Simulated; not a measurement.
# Li2As2Ag2, PBEsol: a self-consistent calculation at fixed positions

Program: an electronic-structure code (development build), plane waves with its own PAW datasets. The cell is a known structure type with other elements put in, at an estimated volume. It was generated, and needn't be a real material.

## Input

Lengths are in Å, energies in eV and positions fractional. Keys for the starting density, mixing and convergence are left out.

```yaml
crystal:
  lattice:
    - [2.034823, 3.524417, 0.0]
    - [-2.034823, 3.524417, 0.0]
    - [0.0, 0.0, 7.305718]
  atoms:
    - { symbol: Li, position: [0.0, 0.0, 0.0] }
    - { symbol: Li, position: [0.0, 0.0, 0.5] }
    - { symbol: As, position: [0.3333, 0.3334, 0.25] }
    - { symbol: As, position: [0.6666, 0.6667, 0.75] }
    - { symbol: Ag, position: [0.3333, 0.3334, 0.75] }
    - { symbol: Ag, position: [0.6666, 0.6667, 0.25] }
kpoints:
  mp_grid: { grid: [5, 5, 3], shift: [0.0, 0.0, 0.0] }
magnetization:
  spin_polarized: false
scf:
  occupations: { method: fermi_dirac }
  lower_state_search: "off"
hamiltonian:
  pseudopotentials: { kind: paw }
  xc: pbesol
basis:
  ecutwfc: 420
```

## Result

- Free energy: -25076.9958 eV per cell, -4179.4993 eV per atom (its zero depends on the PAW datasets)
- Energy extrapolated to zero smearing: -25076.9411 eV per cell
- Valence electrons: 74
- k-points at the start of the run: 18
- Spin: not polarised

Electrons near each atom are the smooth valence density's integral over a sphere (radii in Å: Li 1.40, As 1.40, Ag 1.40). The spheres may overlap, only waves up to 11 Å⁻¹ are summed, and the values aren't ionic charges.

| Atom | Electrons |
|---|---|
| Li 1 | 2.59 |
| Li 2 | 2.59 |
| As 3 | 14.39 |
| As 4 | 14.39 |
| Ag 5 | 18.45 |
| Ag 6 | 18.45 |

Long-wave Fourier components of the smooth valence density, as its integral over the cell times exp(-iG·r), in electrons:

| h k l | d, Å | Re | Im |
|---|---|---|---|
| 0 0 2 | 3.653 | -46.9 | 0.00 |
| 1 1 0 | 3.524 | -21.1 | 0.00 |
| 0 1 0 | 3.524 | -21.1 | 0.01 |
| 1 0 0 | 3.524 | -21.1 | -0.01 |
| 1 1 1 | 3.174 | -4.62 | 0.00 |
| 1 1 -1 | 3.174 | 4.62 | 0.00 |
| 0 1 1 | 3.174 | 4.62 | 0.00 |
| 0 1 -1 | 3.174 | -4.62 | 0.00 |
| 1 0 1 | 3.174 | 4.62 | 0.00 |
| 1 0 -1 | 3.174 | -4.62 | 0.00 |
| 1 1 2 | 2.536 | 23.1 | 0.00 |
| 1 1 -2 | 2.536 | 23.1 | 0.00 |
| 0 1 2 | 2.536 | 23.1 | -0.01 |
| 0 1 -2 | 2.536 | 23.1 | -0.01 |

This state isn't known to be the ground state.
